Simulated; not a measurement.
# Si4S4Zr4, PBE: a self-consistent calculation at fixed positions

Program: an electronic-structure code (development build), plane waves with its own PAW datasets. The cell is strained, with displaced atoms. It was generated, and needn't be a real material.

## Input

Lengths are in Å, energies in eV and positions fractional. Keys for the starting density, mixing and convergence are left out.

```yaml
crystal:
  lattice:
    - [7.383059, -0.044046, 0.091128]
    - [-0.022023, 3.660125, 0.024316]
    - [0.103578, 0.055276, 8.223343]
  atoms:
    - { symbol: Si, position: [0.001045, 0.993408, 0.004648] }
    - { symbol: Si, position: [0.515518, 0.025609, 0.009108] }
    - { symbol: Si, position: [0.25677, 0.464458, 0.00027] }
    - { symbol: Si, position: [0.740135, 0.521691, 0.994302] }
    - { symbol: S, position: [0.017468, 0.486421, 0.625343] }
    - { symbol: S, position: [0.50754, 0.464969, 0.607748] }
    - { symbol: S, position: [0.265013, 0.947119, 0.369104] }
    - { symbol: S, position: [0.728884, 0.999331, 0.390074] }
    - { symbol: Zr, position: [0.993049, 0.504998, 0.274365] }
    - { symbol: Zr, position: [0.506313, 0.476005, 0.264038] }
    - { symbol: Zr, position: [0.239719, 0.023501, 0.748237] }
    - { symbol: Zr, position: [0.754303, 0.996309, 0.721926] }
kpoints:
  mp_grid: { grid: [3, 5, 3], shift: [0.5, 0.0, 0.0] }
magnetization:
  spin_polarized: false
scf:
  occupations: { method: fermi_dirac }
  lower_state_search: "off"
hamiltonian:
  pseudopotentials: { kind: paw }
  xc: pbe
basis:
  ecutwfc: 420
```

## Result

- Free energy: -22900.0838 eV per cell, -1908.3403 eV per atom (its zero depends on the PAW datasets)
- Energy extrapolated to zero smearing: -22900.0492 eV per cell
- Valence electrons: 88
- k-points at the start of the run: 23
- Spin: not polarised

Electrons near each atom are the smooth valence density's integral over a sphere (radii in Å: Si 1.40, S 1.32, Zr 1.40). The spheres may overlap, only waves up to 11 Å⁻¹ are summed, and the values aren't ionic charges.

| Atom | Electrons |
|---|---|
| Si 1 | 3.41 |
| Si 2 | 3.52 |
| Si 3 | 3.45 |
| Si 4 | 3.49 |
| S 5 | 5.41 |
| S 6 | 5.34 |
| S 7 | 5.36 |
| S 8 | 5.41 |
| Zr 9 | 9.87 |
| Zr 10 | 10.06 |
| Zr 11 | 9.99 |
| Zr 12 | 9.92 |

Long-wave Fourier components of the smooth valence density, as its integral over the cell times exp(-iG·r), in electrons:

| h k l | d, Å | Re | Im |
|---|---|---|---|
| 0 0 1 | 8.221 | -6.73 | -0.37 |
| 1 0 0 | 7.381 | -0.62 | 0.80 |
| 1 0 1 | 5.562 | 0.84 | 0.51 |
| 1 0 -1 | 5.425 | -0.32 | -3.69 |
| 0 0 2 | 4.110 | -21.2 | 0.66 |
| 2 0 0 | 3.691 | 0.09 | -2.33 |
| 0 1 0 | 3.660 | -0.06 | -2.05 |
| 1 0 2 | 3.630 | 0.58 | 0.97 |
| 1 0 -2 | 3.554 | -3.28 | 0.78 |
| 2 0 1 | 3.399 | 0.63 | -17.8 |
| 0 1 1 | 3.360 | 1.99 | 17.5 |
| 2 0 -1 | 3.336 | -1.67 | 18.5 |
| 0 1 -1 | 3.327 | -0.90 | -17.8 |
| 1 -1 0 | 3.295 | 0.60 | -1.77 |

This state isn't known to be the ground state.
